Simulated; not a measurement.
# Bi2Pd4Ge7AsLi2, r2SCAN: a self-consistent calculation at fixed positions

Program: an electronic-structure code (development build), plane waves with its own PAW datasets. The cell is a crystal's, with a point defect. It was generated, and needn't be a real material.

## Input

Lengths are in Å, energies in eV and positions fractional. Keys for the starting density, mixing and convergence are left out.

```yaml
crystal:
  lattice:
    - [7.790902, -0.019525, -0.003891]
    - [-0.019525, 7.832631, -0.040894]
    - [-0.002452, -0.025774, 4.937853]
  atoms:
    - { symbol: Bi, position: [0.258669, 0.243902, 0.48758] }
    - { symbol: Bi, position: [0.746666, 0.746647, 0.493484] }
    - { symbol: Pd, position: [0.998811, 0.000106, 0.99948] }
    - { symbol: Pd, position: [0.498816, 0.993769, 0.995878] }
    - { symbol: Pd, position: [0.48905, 0.512848, 0.988704] }
    - { symbol: Pd, position: [0.990066, 0.505159, 0.988267] }
    - { symbol: Ge, position: [0.264068, 0.990968, 0.23423] }
    - { symbol: Ge, position: [0.515125, 0.251564, 0.235568] }
    - { symbol: As, position: [0.265786, 0.513098, 0.229454] }
    - { symbol: Ge, position: [0.963465, 0.25126, 0.237864] }
    - { symbol: Ge, position: [0.75291, 0.018436, 0.754853] }
    - { symbol: Ge, position: [0.026242, 0.757576, 0.760222] }
    - { symbol: Ge, position: [0.754125, 0.471398, 0.792074] }
    - { symbol: Ge, position: [0.481909, 0.763705, 0.770219] }
    - { symbol: Li, position: [0.744364, 0.236218, 0.497586] }
    - { symbol: Li, position: [0.248772, 0.748067, 0.491041] }
kpoints:
  mp_grid: { grid: [3, 3, 4], shift: [0.5, 0.0, 0.0] }
magnetization:
  spin_polarized: false
scf:
  occupations: { method: fermi_dirac, width: 0.0234 }
  lower_state_search: "off"
hamiltonian:
  pseudopotentials: { kind: paw }
  xc: r2scan
basis:
  ecutwfc: 500
```

## Result

- Free energy: -88146.9227 eV per cell, -5509.1827 eV per atom (its zero depends on the PAW datasets)
- Energy extrapolated to zero smearing: -88146.9154 eV per cell
- Valence electrons: 221
- k-points at the start of the run: 19
- Spin: not polarised

Electrons near each atom are the smooth valence density's integral over a sphere (radii in Å: Bi 1.40, Pd 1.40, Ge 1.40, As 1.40, Li 1.40). The spheres may overlap, only waves up to 11 Å⁻¹ are summed, and the values aren't ionic charges.

| Atom | Electrons |
|---|---|
| Bi 1 | 13.32 |
| Bi 2 | 13.14 |
| Pd 3 | 17.81 |
| Pd 4 | 18.06 |
| Pd 5 | 17.96 |
| Pd 6 | 17.86 |
| Ge 7 | 13.60 |
| Ge 8 | 13.42 |
| As 9 | 14.72 |
| Ge 10 | 13.22 |
| Ge 11 | 13.42 |
| Ge 12 | 13.41 |
| Ge 13 | 13.58 |
| Ge 14 | 13.69 |
| Li 15 | 3.68 |
| Li 16 | 3.47 |

Long-wave Fourier components of the smooth valence density, as its integral over the cell times exp(-iG·r), in electrons:

| h k l | d, Å | Re | Im |
|---|---|---|---|
| 0 1 0 | 7.832 | 1.26 | 0.55 |
| 1 0 0 | 7.791 | -3.40 | -0.28 |
| 1 -1 0 | 5.537 | 5.91 | 1.17 |
| 1 1 0 | 5.510 | -6.66 | -0.64 |
| 0 0 1 | 4.938 | 43.4 | 0.10 |
| 0 1 -1 | 4.197 | 37.3 | 0.92 |
| 1 0 -1 | 4.173 | 38.5 | -2.16 |
| 1 0 1 | 4.169 | -38.9 | 3.23 |
| 0 1 1 | 4.157 | -43.3 | 3.16 |
| 0 2 0 | 3.916 | 30.5 | 0.33 |
| 2 0 0 | 3.895 | 28.3 | 11.4 |
| 1 -1 1 | 3.697 | -16.3 | -2.62 |
| 1 1 -1 | 3.692 | 15.5 | -4.83 |
| 1 -1 -1 | 3.673 | -15.9 | 3.53 |

This state isn't known to be the ground state.
